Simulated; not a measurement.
# Zn8Sb8, a composed functional: a self-consistent calculation at fixed positions

Program: an electronic-structure code (development build), plane waves with its own PAW datasets. The cell is strained, with displaced atoms. It was generated, and needn't be a real material.

## Input

Lengths are in Å, energies in eV and positions fractional. Keys for the starting density, mixing and convergence are left out.

```yaml
crystal:
  lattice:
    - [6.204748, -0.071017, -0.021273]
    - [-0.088412, 7.674529, -0.001798]
    - [-0.027763, -0.001885, 8.46199]
  atoms:
    - { symbol: Zn, position: [0.456482, 0.107412, 0.865892] }
    - { symbol: Zn, position: [0.079439, 0.884893, 0.36843] }
    - { symbol: Zn, position: [0.942582, 0.396351, 0.134039] }
    - { symbol: Zn, position: [0.553138, 0.610961, 0.619295] }
    - { symbol: Zn, position: [0.533704, 0.903711, 0.130645] }
    - { symbol: Zn, position: [0.945987, 0.119039, 0.638883] }
    - { symbol: Zn, position: [0.05112, 0.611081, 0.875337] }
    - { symbol: Zn, position: [0.468295, 0.402088, 0.374306] }
    - { symbol: Sb, position: [0.128112, 0.074981, 0.109494] }
    - { symbol: Sb, position: [0.34559, 0.935747, 0.603877] }
    - { symbol: Sb, position: [0.65403, 0.432123, 0.882489] }
    - { symbol: Sb, position: [0.85189, 0.590915, 0.378767] }
    - { symbol: Sb, position: [0.883714, 0.923175, 0.895757] }
    - { symbol: Sb, position: [0.636303, 0.078551, 0.404234] }
    - { symbol: Sb, position: [0.354782, 0.584311, 0.097443] }
    - { symbol: Sb, position: [0.151907, 0.414964, 0.608405] }
kpoints:
  mp_grid: { grid: [3, 3, 2], shift: [0.0, 0.0, 0.0] }
magnetization:
  spin_polarized: false
scf:
  occupations: { method: fermi_dirac }
  lower_state_search: "off"
hamiltonian:
  pseudopotentials: { kind: paw }
  xc: { exchange: { b88: 0.28, rpbe: 0.72 }, correlation: lda }
basis:
  ecutwfc: 420
```

## Result

- Free energy: -79307.4169 eV per cell, -4956.7136 eV per atom (its zero depends on the PAW datasets)
- Energy extrapolated to zero smearing: -79307.3992 eV per cell
- Valence electrons: 216
- k-points at the start of the run: 10
- Spin: not polarised

Electrons near each atom are the smooth valence density's integral over a sphere (radii in Å: Zn 1.40, Sb 1.40). The spheres may overlap, only waves up to 11 Å⁻¹ are summed, and the values aren't ionic charges.

| Atom | Electrons |
|---|---|
| Zn 1 | 11.13 |
| Zn 2 | 11.24 |
| Zn 3 | 11.19 |
| Zn 4 | 11.18 |
| Zn 5 | 11.15 |
| Zn 6 | 11.24 |
| Zn 7 | 11.25 |
| Zn 8 | 11.19 |
| Sb 9 | 13.26 |
| Sb 10 | 13.27 |
| Sb 11 | 13.19 |
| Sb 12 | 13.22 |
| Sb 13 | 13.28 |
| Sb 14 | 13.23 |
| Sb 15 | 13.20 |
| Sb 16 | 13.17 |

Long-wave Fourier components of the smooth valence density, as its integral over the cell times exp(-iG·r), in electrons:

| h k l | d, Å | Re | Im |
|---|---|---|---|
| 0 0 1 | 8.462 | -0.34 | 0.46 |
| 0 1 0 | 7.673 | 0.72 | 1.01 |
| 1 0 0 | 6.203 | 1.03 | -1.77 |
| 0 1 -1 | 5.686 | -4.14 | 1.60 |
| 0 1 1 | 5.683 | 3.39 | 2.61 |
| 1 0 -1 | 5.019 | 5.37 | -0.50 |
| 1 0 1 | 4.987 | 5.67 | 0.66 |
| 1 -1 0 | 4.879 | -1.71 | -5.79 |
| 1 1 0 | 4.771 | 3.90 | -4.28 |
| 1 -1 -1 | 4.236 | -0.65 | -1.66 |
| 0 0 2 | 4.231 | 15.0 | 0.49 |
| 1 -1 1 | 4.218 | -4.39 | 3.61 |
| 1 1 -1 | 4.166 | 2.32 | 0.41 |
| 1 1 1 | 4.146 | -1.62 | 1.09 |

This state isn't known to be the ground state.
